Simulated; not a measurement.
# La2Si4C4, r2SCAN: a self-consistent calculation at fixed positions

Program: an electronic-structure code (development build), plane waves with its own PAW datasets. The cell is a known structure type with other elements put in, at an estimated volume. It was generated, and needn't be a real material.

## Input

Lengths are in Å, energies in eV and positions fractional. Keys for the starting density, mixing and convergence are left out.

```yaml
crystal:
  lattice:
    - [5.845507, 0.0, 0.0]
    - [0.0, 5.845507, 0.0]
    - [0.0, 0.0, 4.283711]
  atoms:
    - { symbol: La, position: [0.0, 0.0, 0.0] }
    - { symbol: La, position: [0.5, 0.5, 0.0] }
    - { symbol: Si, position: [0.3613, 0.8613, 0.5] }
    - { symbol: Si, position: [0.1387, 0.3613, 0.5] }
    - { symbol: Si, position: [0.6387, 0.1387, 0.5] }
    - { symbol: Si, position: [0.8613, 0.6387, 0.5] }
    - { symbol: C, position: [0.1601, 0.6601, 0.5] }
    - { symbol: C, position: [0.3399, 0.1601, 0.5] }
    - { symbol: C, position: [0.8399, 0.3399, 0.5] }
    - { symbol: C, position: [0.6601, 0.8399, 0.5] }
kpoints:
  mp_grid: { grid: [3, 3, 4], shift: [0.0, 0.0, 0.5] }
magnetization:
  spin_polarized: false
scf:
  occupations: { method: fermi_dirac }
  lower_state_search: "off"
hamiltonian:
  pseudopotentials: { kind: paw }
  xc: r2scan
basis:
  ecutwfc: 500
```

## Result

- Free energy: -16089.2897 eV per cell, -1608.9290 eV per atom (its zero depends on the PAW datasets)
- Energy extrapolated to zero smearing: -16089.2206 eV per cell
- Valence electrons: 54
- k-points at the start of the run: 6
- Spin: not polarised

Electrons near each atom are the smooth valence density's integral over a sphere (radii in Å: La 1.40, Si 1.40, C 1.06). The spheres may overlap, only waves up to 11 Å⁻¹ are summed, and the values aren't ionic charges.

| Atom | Electrons |
|---|---|
| La 1 | 8.31 |
| La 2 | 8.31 |
| Si 3 | 5.26 |
| Si 4 | 5.26 |
| Si 5 | 5.26 |
| Si 6 | 5.26 |
| C 7 | 4.42 |
| C 8 | 4.42 |
| C 9 | 4.42 |
| C 10 | 4.42 |

Long-wave Fourier components of the smooth valence density, as its integral over the cell times exp(-iG·r), in electrons:

| h k l | d, Å | Re | Im |
|---|---|---|---|
| 0 0 1 | 4.284 | -8.14 | 0.00 |
| 1 1 0 | 4.133 | 5.24 | 0.00 |
| 1 -1 0 | 4.133 | 5.24 | 0.00 |
| 1 1 1 | 2.974 | 12.4 | 0.00 |
| 1 1 -1 | 2.974 | 12.4 | 0.00 |
| 1 -1 1 | 2.974 | 12.4 | 0.00 |
| 1 -1 -1 | 2.974 | 12.4 | 0.00 |
| 0 2 0 | 2.923 | 2.68 | 0.00 |
| 2 0 0 | 2.923 | 2.68 | 0.00 |
| 1 2 0 | 2.614 | -4.40 | 0.00 |
| 1 -2 0 | 2.614 | 4.40 | 0.00 |
| 2 1 0 | 2.614 | 4.40 | 0.00 |
| 2 -1 0 | 2.614 | -4.40 | 0.00 |
| 0 2 1 | 2.414 | 8.66 | 0.00 |

This state isn't known to be the ground state.
